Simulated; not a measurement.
# Mg3Er3Pt3, r2SCAN +U: a self-consistent calculation at fixed positions

Program: an electronic-structure code (development build), plane waves with its own PAW datasets. The cell is a known structure type with other elements put in, at an estimated volume. It was generated, and needn't be a real material.

## Input

Lengths are in Å, energies in eV and positions fractional. Keys for the starting density, mixing and convergence are left out.

```yaml
crystal:
  lattice:
    - [7.22611408, 0.0, 0.0]
    - [-3.61305704, 6.25800064, 0.0]
    - [0.0, 0.0, 4.00491275]
  atoms:
    - { symbol: Mg, position: [0.7553, 0.0, 0.5] }
    - { symbol: Mg, position: [0.2447, 0.2447, 0.5] }
    - { symbol: Mg, position: [0.0, 0.7553, 0.5] }
    - { symbol: Er, position: [0.41136, 0.0, 0.0], spin: 3.0 }
    - { symbol: Er, position: [0.58864, 0.58864, 0.0], spin: -3.0 }
    - { symbol: Er, position: [0.0, 0.41136, 0.0], spin: 3.0 }
    - { symbol: Pt, position: [0.0, 0.0, 0.0] }
    - { symbol: Pt, position: [0.3333, 0.6667, 0.5] }
    - { symbol: Pt, position: [0.6667, 0.3333, 0.5] }
kpoints:
  mp_grid: { grid: [3, 3, 5], shift: [0.0, 0.0, 0.5] }
magnetization:
  spin_polarized: true
scf:
  occupations: { method: gaussian, width: 0.0192 }
hamiltonian:
  pseudopotentials: { kind: paw }
  xc: r2scan
  hubbard:
    projectors: all-electron-ortho-atomic
    sites: [{ species: Er, l: f, u_eff: 6.63 }]
basis:
  ecutwfc: 500
```

## Result

- Free energy: -79697.0143 eV per cell, -8855.2238 eV per atom (its zero depends on the PAW datasets)
- Energy extrapolated to zero smearing: -79697.0138 eV per cell
- Valence electrons: 150
- k-points at the start of the run: 23 (the crystal's symmetry wasn't imposed)
- Spin: collinear
- Total spin moment of the cell: about 3.2 μB

Electrons near each atom are the smooth valence density's integral over a sphere (radii in Å: Mg 1.40, Er 1.40, Pt 1.40). The spheres may overlap, only waves up to 11 Å⁻¹ are summed, and the values aren't ionic charges. The spin moments are the program's own, from other spheres that don't overlap.

| Atom | Electrons | Spin moment, μB |
|---|---|---|
| Mg 1 | 9.21 | 0.00 |
| Mg 2 | 9.21 | 0.00 |
| Mg 3 | 9.21 | 0.00 |
| Er 4 | 19.83 | 3.08 |
| Er 5 | 19.84 | -3.07 |
| Er 6 | 19.83 | 3.07 |
| Pt 7 | 17.19 | -0.01 |
| Pt 8 | 17.14 | -0.01 |
| Pt 9 | 17.14 | -0.01 |

Long-wave Fourier components of the smooth valence density, as its integral over the cell times exp(-iG·r), in electrons:

| h k l | d, Å | Re | Im |
|---|---|---|---|
| 0 1 0 | 6.258 | -3.96 | 0.00 |
| 1 0 0 | 6.258 | -3.96 | 0.00 |
| 1 -1 0 | 6.258 | -3.98 | 0.00 |
| 0 0 1 | 4.005 | 13.0 | 0.00 |
| 1 1 0 | 3.613 | 10.8 | -16.3 |
| 1 -2 0 | 3.613 | 10.8 | -16.4 |
| 2 -1 0 | 3.613 | 10.8 | 16.4 |
| 0 1 1 | 3.373 | 5.43 | 0.00 |
| 0 1 -1 | 3.373 | 5.43 | 0.00 |
| 1 0 1 | 3.373 | 5.43 | 0.00 |
| 1 0 -1 | 3.373 | 5.43 | 0.00 |
| 1 -1 1 | 3.373 | 5.45 | 0.00 |
| 1 -1 -1 | 3.373 | 5.45 | 0.00 |
| 0 2 0 | 3.129 | 20.5 | 0.00 |

This state isn't known to be the ground state. An open f shell has many self-consistent states, and a run often ends in a higher one.
